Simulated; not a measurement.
# K2Tb2S4, PBE: a self-consistent calculation at fixed positions

Program: an electronic-structure code (development build), plane waves with its own PAW datasets. The cell is a slab in vacuum. It was generated, and needn't be a real material.

## Input

Lengths are in Å, energies in eV and positions fractional. Keys for the starting density, mixing and convergence are left out.

```yaml
crystal:
  lattice:
    - [7.821742, 0.0, 0.0]
    - [-1.156544, -6.99464, 0.0]
    - [0.0, 0.0, 14.499297]
  atoms:
    - { symbol: K, position: [0.962198, 0.153955, 0.05546] }
    - { symbol: K, position: [0.923684, 0.731401, 0.182327] }
    - { symbol: Tb, position: [0.406426, 0.949835, 0.106042] }
    - { symbol: Tb, position: [0.37602, 0.415818, 0.24288] }
    - { symbol: S, position: [0.706195, 0.806694, 0.009169] }
    - { symbol: S, position: [0.627693, 0.30853, 0.137271] }
    - { symbol: S, position: [0.234135, 0.577526, 0.06472] }
    - { symbol: S, position: [0.240715, 0.055348, 0.216647] }
kpoints:
  mp_grid: { grid: [3, 3, 1], shift: [0.0, 0.5, 0.0] }
magnetization:
  spin_polarized: false
scf:
  occupations: { method: fermi_dirac }
  lower_state_search: "off"
hamiltonian:
  pseudopotentials: { kind: paw }
  xc: pbe
basis:
  ecutwfc: 420
```

## Result

- Free energy: -26567.5258 eV per cell, -3320.9407 eV per atom (its zero depends on the PAW datasets)
- Energy extrapolated to zero smearing: -26566.6276 eV per cell
- Valence electrons: 80
- k-points at the start of the run: 5
- Spin: not polarised

Electrons near each atom are the smooth valence density's integral over a sphere (radii in Å: K 1.40, Tb 1.40, S 1.32). The spheres may overlap, only waves up to 11 Å⁻¹ are summed, and the values aren't ionic charges.

| Atom | Electrons |
|---|---|
| K 1 | 7.83 |
| K 2 | 7.83 |
| Tb 3 | 16.97 |
| Tb 4 | 16.85 |
| S 5 | 5.06 |
| S 6 | 5.20 |
| S 7 | 5.13 |
| S 8 | 5.54 |

Long-wave Fourier components of the smooth valence density, as the integral over the cell of the density times exp(-iG·r), in electrons:

| h k l | d, Å | Re | Im |
|---|---|---|---|
| 0 0 1 | 14.499 | 43.6 | -53.3 |
| 1 0 0 | 7.717 | -16.2 | -17.5 |
| 0 0 2 | 7.250 | -8.76 | -41.3 |
| 0 1 0 | 6.995 | 5.21 | -1.22 |
| 1 0 1 | 6.812 | -22.8 | 11.1 |
| 1 0 -1 | 6.812 | 12.7 | -16.9 |
| 0 1 1 | 6.300 | 7.48 | 6.65 |
| 0 1 -1 | 6.300 | 17.1 | 2.61 |
| 1 -1 0 | 5.662 | 6.28 | -2.44 |
| 1 0 2 | 5.284 | 0.98 | 20.8 |
| 1 0 -2 | 5.284 | 15.8 | 5.85 |
| 1 -1 1 | 5.275 | -15.7 | -5.06 |
| 1 -1 -1 | 5.275 | 1.50 | 11.6 |
| 0 1 2 | 5.034 | 17.5 | -3.88 |

This state isn't known to be the ground state. Spin polarisation was switched off, and a magnetic state may lie much lower.
